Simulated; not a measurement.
# Co2Ag2S4, r2SCAN: a self-consistent calculation at fixed positions

Program: an electronic-structure code (development build), plane waves with its own PAW datasets. The cell is a known structure type with other elements put in, at an estimated volume. It was generated, and needn't be a real material.

## Input

Lengths are in Å, energies in eV and positions fractional. Keys for the starting density, mixing and convergence are left out.

```yaml
crystal:
  lattice:
    - [0.0, 5.53404809, 0.0]
    - [5.53404809, 0.0, 0.0]
    - [2.76702354, 2.76702354, -5.27316765]
  atoms:
    - { symbol: Co, position: [0.5, 0.5, 0.0] }
    - { symbol: Co, position: [0.25, 0.75, 0.5] }
    - { symbol: Ag, position: [0.0, 0.0, 0.0] }
    - { symbol: Ag, position: [0.75, 0.25, 0.5] }
    - { symbol: S, position: [0.375, 0.3889, 0.75] }
    - { symbol: S, position: [0.6111, 0.125, 0.25] }
    - { symbol: S, position: [0.875, 0.8611, 0.75] }
    - { symbol: S, position: [0.1389, 0.625, 0.25] }
kpoints:
  mp_grid: { grid: [4, 4, 4], shift: [0.0, 0.0, 0.5] }
magnetization:
  spin_polarized: false
scf:
  occupations: { method: fermi_dirac }
  lower_state_search: "off"
hamiltonian:
  pseudopotentials: { kind: paw }
  xc: r2scan
basis:
  ecutwfc: 500
```

## Result

- Free energy: -29094.0223 eV per cell, -3636.7528 eV per atom (its zero depends on the PAW datasets)
- Energy extrapolated to zero smearing: -29093.8746 eV per cell
- Valence electrons: 96
- k-points at the start of the run: 11
- Spin: not polarised

Electrons near each atom are the smooth valence density's integral over a sphere (radii in Å: Co 1.39, Ag 1.40, S 1.32). The spheres may overlap, only waves up to 11 Å⁻¹ are summed, and the values aren't ionic charges.

| Atom | Electrons |
|---|---|
| Co 1 | 16.55 |
| Co 2 | 16.55 |
| Ag 3 | 18.26 |
| Ag 4 | 18.26 |
| S 5 | 5.40 |
| S 6 | 5.40 |
| S 7 | 5.40 |
| S 8 | 5.40 |

Long-wave Fourier components of the smooth valence density, as its integral over the cell times exp(-iG·r), in electrons:

| h k l | d, Å | Re | Im |
|---|---|---|---|
| 0 1 0 | 4.900 | 0.57 | -0.57 |
| 0 1 1 | 4.900 | 0.57 | 0.57 |
| 1 0 0 | 4.900 | 0.57 | 0.57 |
| 1 0 1 | 4.900 | 0.57 | -0.57 |
| 1 1 0 | 3.142 | 51.6 | 11.1 |
| 1 1 2 | 3.142 | 51.6 | -11.1 |
| 1 -1 1 | 3.142 | 51.6 | 11.1 |
| 1 -1 -1 | 3.142 | 51.6 | -11.1 |
| 0 1 -1 | 2.967 | 0.40 | 0.40 |
| 1 0 -1 | 2.967 | 0.40 | -0.40 |
| 0 1 2 | 2.967 | 0.40 | -0.40 |
| 1 0 2 | 2.967 | 0.40 | 0.40 |
| 0 2 1 | 2.767 | 39.0 | 0.00 |
| 2 0 1 | 2.767 | 39.0 | 0.00 |

This state isn't known to be the ground state.
